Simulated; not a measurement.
# Ge2Au2Y2, a composed functional: a self-consistent calculation at fixed positions

Program: an electronic-structure code (development build), plane waves with its own PAW datasets. The cell is a known structure type with other elements put in, at an estimated volume, with no exact symmetry. It was generated, and needn't be a real material.

## Input

Lengths are in Å, energies in eV and positions fractional. Keys for the starting density, mixing and convergence are left out.

```yaml
crystal:
  lattice:
    - [2.17575071, 3.81658017, -0.06376336]
    - [-2.22865009, 3.84712184, -0.01512848]
    - [-0.08060206, -0.07548647, 7.50085908]
  atoms:
    - { symbol: Ge, position: [0.315107, 0.341315, 0.813361] }
    - { symbol: Ge, position: [0.66613, 0.618484, 0.361256] }
    - { symbol: Au, position: [0.339376, 0.326738, 0.271365] }
    - { symbol: Au, position: [0.655087, 0.657069, 0.720322] }
    - { symbol: "Y", position: [0.030277, 0.987578, 0.02082] }
    - { symbol: "Y", position: [0.963038, 0.968739, 0.521654] }
kpoints:
  mp_grid: { grid: [5, 5, 3], shift: [0.0, 0.0, 0.5] }
magnetization:
  spin_polarized: false
scf:
  occupations: { method: fermi_dirac }
  lower_state_search: "off"
hamiltonian:
  pseudopotentials: { kind: paw }
  xc: { exchange: slater, correlation: pbe }
basis:
  ecutwfc: 420
```

## Result

- Free energy: -41313.5135 eV per cell, -6885.5856 eV per atom (its zero depends on the PAW datasets)
- Energy extrapolated to zero smearing: -41313.4960 eV per cell
- Valence electrons: 88
- k-points at the start of the run: 38
- Spin: not polarised

Electrons near each atom are the smooth valence density's integral over a sphere (radii in Å: Ge 1.40, Au 1.40, Y 1.40). The spheres may overlap, only waves up to 11 Å⁻¹ are summed, and the values aren't ionic charges.

| Atom | Electrons |
|---|---|
| Ge 1 | 13.03 |
| Ge 2 | 13.20 |
| Au 3 | 17.94 |
| Au 4 | 18.02 |
| Y 5 | 8.76 |
| Y 6 | 9.00 |

Long-wave Fourier components of the smooth valence density, as the integral over the cell of the density times exp(-iG·r), in electrons:

| h k l | d, Å | Re | Im |
|---|---|---|---|
| 0 0 1 | 7.498 | -8.94 | 1.94 |
| 0 1 0 | 3.841 | -15.0 | -0.69 |
| 1 1 0 | 3.831 | -8.14 | -0.34 |
| 1 0 0 | 3.795 | -12.1 | -0.57 |
| 0 0 2 | 3.749 | -22.9 | 13.6 |
| 1 1 -1 | 3.440 | -5.38 | 9.47 |
| 0 1 1 | 3.431 | -3.86 | -9.50 |
| 1 0 -1 | 3.426 | 10.1 | -12.4 |
| 0 1 -1 | 3.407 | 13.5 | -8.69 |
| 1 1 1 | 3.383 | 8.11 | 5.42 |
| 1 0 1 | 3.347 | -1.98 | -12.4 |
| 1 1 -2 | 2.708 | 23.3 | 5.66 |
| 1 0 -2 | 2.707 | 19.0 | 13.9 |
| 0 1 2 | 2.695 | 28.7 | -5.39 |

This state isn't known to be the ground state.
